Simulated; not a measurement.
# Na8Ag4As4, PBE: a self-consistent calculation at fixed positions

Program: an electronic-structure code (development build), plane waves with its own PAW datasets. The cell is a slab in vacuum. It was generated, and needn't be a real material.

## Input

Lengths are in Å, energies in eV and positions fractional. Keys for the starting density, mixing and convergence are left out.

```yaml
crystal:
  lattice:
    - [7.890174, 0.0, 0.0]
    - [-3.072586, -7.218107, 0.0]
    - [0.0, 0.0, 16.040194]
  atoms:
    - { symbol: Na, position: [0.62424, 0.036442, 0.042917] }
    - { symbol: Na, position: [0.241956, 0.350986, 0.225231] }
    - { symbol: Na, position: [0.227958, 0.101126, 0.044649] }
    - { symbol: Na, position: [0.910258, 0.476569, 0.233169] }
    - { symbol: Na, position: [0.927399, 0.760845, 0.038575] }
    - { symbol: Na, position: [0.554132, 0.087448, 0.233417] }
    - { symbol: Na, position: [0.998477, 0.363958, 0.023251] }
    - { symbol: Na, position: [0.628882, 0.699648, 0.215651] }
    - { symbol: Ag, position: [0.450126, 0.561493, 0.035175] }
    - { symbol: Ag, position: [0.088742, 0.914959, 0.22886] }
    - { symbol: Ag, position: [0.227002, 0.724951, 0.137454] }
    - { symbol: Ag, position: [0.888614, 0.055483, 0.320159] }
    - { symbol: As, position: [0.905569, 0.065391, 0.15922] }
    - { symbol: As, position: [0.535556, 0.41569, 0.360068] }
    - { symbol: As, position: [0.605149, 0.399998, 0.090973] }
    - { symbol: As, position: [0.243762, 0.718379, 0.285753] }
kpoints:
  mp_grid: { grid: [3, 3, 1], shift: [0.0, 0.5, 0.0] }
magnetization:
  spin_polarized: false
scf:
  occupations: { method: fermi_dirac }
  lower_state_search: "off"
hamiltonian:
  pseudopotentials: { kind: paw }
  xc: pbe
basis:
  ecutwfc: 420
```

## Result

- Free energy: -61675.6197 eV per cell, -3854.7262 eV per atom (its zero depends on the PAW datasets)
- Energy extrapolated to zero smearing: -61675.4229 eV per cell
- Valence electrons: 208
- k-points at the start of the run: 5
- Spin: not polarised

Electrons near each atom are the smooth valence density's integral over a sphere (radii in Å: Na 1.40, Ag 1.40, As 1.40). The spheres may overlap, only waves up to 11 Å⁻¹ are summed, and the values aren't ionic charges.

| Atom | Electrons |
|---|---|
| Na 1 | 8.26 |
| Na 2 | 8.30 |
| Na 3 | 8.27 |
| Na 4 | 8.32 |
| Na 5 | 8.27 |
| Na 6 | 8.26 |
| Na 7 | 8.22 |
| Na 8 | 8.29 |
| Ag 9 | 18.12 |
| Ag 10 | 18.24 |
| Ag 11 | 18.17 |
| Ag 12 | 17.94 |
| As 13 | 14.12 |
| As 14 | 13.61 |
| As 15 | 14.10 |
| As 16 | 14.06 |

Long-wave Fourier components of the smooth valence density, as the integral over the cell of the density times exp(-iG·r), in electrons:

| h k l | d, Å | Re | Im |
|---|---|---|---|
| 0 0 1 | 16.040 | 71.9 | -143 |
| 0 0 2 | 8.020 | -32.8 | -47.0 |
| 1 0 0 | 7.260 | 6.27 | -9.13 |
| 0 1 0 | 7.218 | 0.24 | 10.8 |
| 1 0 1 | 6.614 | -11.6 | -22.4 |
| 1 0 -1 | 6.614 | 4.97 | 6.73 |
| 0 1 1 | 6.582 | 2.42 | -3.28 |
| 0 1 -1 | 6.582 | -20.5 | 19.9 |
| 1 -1 0 | 6.563 | 15.7 | 3.16 |
| 1 -1 1 | 6.074 | 1.88 | -4.12 |
| 1 -1 -1 | 6.074 | 0.47 | 8.03 |
| 1 0 2 | 5.382 | -38.1 | 4.47 |
| 1 0 -2 | 5.382 | -17.8 | 11.5 |
| 0 1 2 | 5.365 | -13.9 | -12.2 |

This state isn't known to be the ground state.
